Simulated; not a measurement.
# ErCo2Si2, PBE +U: a self-consistent calculation at fixed positions

Program: an electronic-structure code (development build), plane waves with its own PAW datasets. The cell matches entry 2207083 of the Crystallography Open Database, at 0.973 times its volume per atom.

## Input

Lengths are in Å, energies in eV and positions fractional. Keys for the starting density, mixing and convergence are left out.

```yaml
crystal:
  lattice:
    - [-1.91921483, 1.91921483, 4.80744986]
    - [1.91921483, -1.91921483, 4.80744986]
    - [1.91921483, 1.91921483, -4.80744986]
  atoms:
    - { symbol: Er, position: [0.0, 0.0, 0.0], spin: 3.0 }
    - { symbol: Co, position: [0.75, 0.25, 0.5], spin: 3.0 }
    - { symbol: Co, position: [0.25, 0.75, 0.5], spin: 3.0 }
    - { symbol: Si, position: [0.3745, 0.3745, 0.0], spin: 0.0 }
    - { symbol: Si, position: [0.6255, 0.6255, 0.0], spin: 0.0 }
kpoints:
  mp_grid: { grid: [5, 5, 7], shift: [0.0, 0.0, 0.0] }
magnetization:
  spin_polarized: true
scf:
  occupations: { method: cold, width: 0.068 }
hamiltonian:
  pseudopotentials: { kind: paw }
  xc: pbe
  hubbard:
    projectors: all-electron-ortho-atomic
    sites:
      - { species: Co, l: d, u_eff: 3.05 }
      - { species: Er, l: f, u_eff: 3.73 }
basis:
  ecutwfc: 420
```

## Result

- Free energy: -23609.9481 eV per cell, -4721.9896 eV per atom (its zero depends on the PAW datasets)
- Energy extrapolated to zero smearing: -23609.9482 eV per cell
- Valence electrons: 64
- k-points at the start of the run: 88 (the crystal's symmetry wasn't imposed)
- Spin: collinear
- Total spin moment of the cell: about 3.0 μB

Electrons near each atom are the smooth valence density's integral over a sphere (radii in Å: Er 1.40, Co 1.39, Si 1.40). The spheres may overlap, only waves up to 11 Å⁻¹ are summed, and the values aren't ionic charges. The spin moments are the program's own, from other spheres that don't overlap.

| Atom | Electrons | Spin moment, μB |
|---|---|---|
| Er 1 | 19.97 | 2.96 |
| Co 2 | 17.27 | 0.78 |
| Co 3 | 17.27 | -0.79 |
| Si 4 | 3.95 | 0.00 |
| Si 5 | 3.95 | 0.00 |

Long-wave Fourier components of the smooth valence density, as its integral over the cell times exp(-iG·r), in electrons:

| h k l | d, Å | Re | Im |
|---|---|---|---|
| 1 1 -1 | 4.807 | -11.9 | 0.00 |
| 0 1 0 | 3.565 | 13.6 | 0.00 |
| 0 1 -1 | 3.565 | 13.6 | 0.00 |
| 1 0 0 | 3.565 | 13.6 | 0.00 |
| 1 0 -1 | 3.565 | 13.6 | 0.00 |
| 0 0 1 | 2.714 | -9.05 | 0.00 |
| 1 -1 0 | 2.714 | -9.06 | 0.00 |
| 1 2 -2 | 2.460 | 13.1 | 0.00 |
| 1 2 -1 | 2.460 | 13.1 | 0.00 |
| 2 1 -2 | 2.460 | 13.1 | 0.00 |
| 2 1 -1 | 2.460 | 13.1 | 0.00 |
| 2 2 -2 | 2.404 | 33.1 | 0.00 |
| 0 2 -1 | 2.364 | 33.7 | 0.00 |
| 1 1 0 | 2.364 | 33.7 | 0.00 |

This state isn't known to be the ground state. An open f shell has many self-consistent states, and a run often ends in a higher one.
